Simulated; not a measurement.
# Th2Cl8, PBE: a self-consistent calculation at fixed positions

Program: an electronic-structure code (development build), plane waves with its own PAW datasets. The cell is strained, with displaced atoms. It was generated, and needn't be a real material.

## Input

Lengths are in Å, energies in eV and positions fractional. Keys for the starting density, mixing and convergence are left out.

```yaml
crystal:
  lattice:
    - [-4.254931, 4.073705, 3.673466]
    - [4.185514, -4.111679, 3.637787]
    - [4.351989, 4.208736, -3.716555]
  atoms:
    - { symbol: Th, position: [0.075867, 0.880818, 0.241219] }
    - { symbol: Th, position: [0.828994, 0.063145, 0.725916] }
    - { symbol: Cl, position: [0.316352, 0.750319, 0.528256] }
    - { symbol: Cl, position: [0.81662, 0.760225, 0.461631] }
    - { symbol: Cl, position: [0.689995, 0.751283, 0.919646] }
    - { symbol: Cl, position: [0.806942, 0.351815, 0.045434] }
    - { symbol: Cl, position: [0.683819, 0.258377, 0.430844] }
    - { symbol: Cl, position: [0.205325, 0.660472, 0.938764] }
    - { symbol: Cl, position: [0.297507, 0.205495, 0.026385] }
    - { symbol: Cl, position: [0.182345, 0.294752, 0.530914] }
kpoints:
  mp_grid: { grid: [4, 3, 3], shift: [0.0, 0.0, 0.0] }
magnetization:
  spin_polarized: false
scf:
  occupations: { method: fermi_dirac }
  lower_state_search: "off"
hamiltonian:
  pseudopotentials: { kind: paw }
  xc: pbe
basis:
  ecutwfc: 420
```

## Result

- Free energy: -35122.1360 eV per cell, -3512.2136 eV per atom (its zero depends on the PAW datasets)
- Energy extrapolated to zero smearing: -35122.1360 eV per cell
- Valence electrons: 80
- k-points at the start of the run: 19
- Spin: not polarised

Electrons near each atom are the smooth valence density's integral over a sphere (radii in Å: Th 1.40, Cl 1.28). The spheres may overlap, only waves up to 11 Å⁻¹ are summed, and the values aren't ionic charges.

| Atom | Electrons |
|---|---|
| Th 1 | 8.49 |
| Th 2 | 8.55 |
| Cl 3 | 6.25 |
| Cl 4 | 6.43 |
| Cl 5 | 6.33 |
| Cl 6 | 6.27 |
| Cl 7 | 6.18 |
| Cl 8 | 6.20 |
| Cl 9 | 6.20 |
| Cl 10 | 6.25 |

Long-wave Fourier components of the smooth valence density, as its integral over the cell times exp(-iG·r), in electrons:

| h k l | d, Å | Re | Im |
|---|---|---|---|
| 0 0 1 | 6.012 | -1.28 | 0.65 |
| 1 -1 0 | 5.876 | 1.85 | 0.93 |
| 1 0 -1 | 5.604 | 4.84 | 1.87 |
| 0 1 -1 | 5.508 | -4.60 | -0.77 |
| 0 1 0 | 5.502 | 6.94 | 2.85 |
| 1 0 0 | 5.453 | 10.8 | 2.91 |
| 1 -1 -1 | 4.267 | 16.1 | -4.11 |
| 1 -1 1 | 4.140 | -16.8 | -3.49 |
| 1 1 -1 | 3.655 | -1.26 | -0.40 |
| 1 0 -2 | 3.422 | 0.07 | -1.84 |
| 0 1 -2 | 3.367 | -3.13 | -0.32 |
| 0 1 1 | 3.363 | -3.30 | 0.33 |
| 2 -1 -1 | 3.358 | -5.05 | 2.54 |
| 1 -2 0 | 3.327 | 6.86 | -1.95 |

This state isn't known to be the ground state.
